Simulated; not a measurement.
# Sb2Cu4O4, r2SCAN: a self-consistent calculation at fixed positions

Program: an electronic-structure code (development build), plane waves with its own PAW datasets. The cell is a known structure type with other elements put in, at an estimated volume. It was generated, and needn't be a real material.

## Input

Lengths are in Å, energies in eV and positions fractional. Keys for the starting density, mixing and convergence are left out.

```yaml
crystal:
  lattice:
    - [0.0, 6.007077, 0.0]
    - [5.483989, 0.0, 0.0]
    - [2.741995, 3.003539, -4.448731]
  atoms:
    - { symbol: Sb, position: [0.359, 0.109, 0.782] }
    - { symbol: Sb, position: [0.641, 0.891, 0.218] }
    - { symbol: Cu, position: [0.5, 0.5, 0.0] }
    - { symbol: Cu, position: [0.0, 0.5, 0.0] }
    - { symbol: O, position: [0.834, 0.298, 0.404] }
    - { symbol: O, position: [0.262, 0.298, 0.404] }
    - { symbol: O, position: [0.166, 0.702, 0.596] }
    - { symbol: O, position: [0.738, 0.702, 0.596] }
    - { symbol: Cu, position: [0.0, 0.0, 0.5] }
    - { symbol: Cu, position: [0.0, 0.5, 0.5] }
kpoints:
  mp_grid: { grid: [4, 4, 4], shift: [0.0, 0.0, 0.5] }
magnetization:
  spin_polarized: false
scf:
  occupations: { method: gaussian, width: 0.0115 }
  lower_state_search: "off"
hamiltonian:
  pseudopotentials: { kind: paw }
  xc: r2scan
total_charge: 2
basis:
  ecutwfc: 500
```

## Result

- Free energy: -41811.8698 eV per cell, -4181.1870 eV per atom (its zero depends on the PAW datasets)
- Energy extrapolated to zero smearing: -41811.8694 eV per cell
- Valence electrons: 128
- k-points at the start of the run: 17
- Spin: not polarised

Electrons near each atom are the smooth valence density's integral over a sphere (radii in Å: Sb 1.40, Cu 1.40, O 0.95). The spheres may overlap, only waves up to 11 Å⁻¹ are summed, and the values aren't ionic charges.

| Atom | Electrons |
|---|---|
| Sb 1 | 12.54 |
| Sb 2 | 12.54 |
| Cu 3 | 18.95 |
| Cu 4 | 18.95 |
| O 5 | 5.65 |
| O 6 | 5.65 |
| O 7 | 5.65 |
| O 8 | 5.65 |
| Cu 9 | 19.12 |
| Cu 10 | 19.12 |

Long-wave Fourier components of the smooth valence density, as its integral over the cell times exp(-iG·r), in electrons:

| h k l | d, Å | Re | Im |
|---|---|---|---|
| 1 0 0 | 4.979 | 23.5 | 0.00 |
| 1 0 1 | 4.979 | -23.5 | 0.00 |
| 0 1 0 | 4.668 | -22.0 | 0.00 |
| 0 1 1 | 4.668 | -22.0 | 0.00 |
| 0 0 1 | 4.449 | -12.7 | 0.00 |
| 2 0 1 | 3.003 | -1.45 | 0.00 |
| 1 1 0 | 2.995 | -19.3 | 0.00 |
| 1 1 2 | 2.995 | 19.3 | 0.00 |
| 1 -1 1 | 2.995 | 19.3 | 0.00 |
| 1 -1 -1 | 2.995 | -19.3 | 0.00 |
| 0 2 1 | 2.742 | 32.7 | 0.00 |
| 1 0 2 | 2.659 | 43.7 | 0.00 |
| 1 0 -1 | 2.659 | -43.7 | 0.00 |
| 0 1 2 | 2.609 | -21.7 | 0.00 |

This state isn't known to be the ground state.
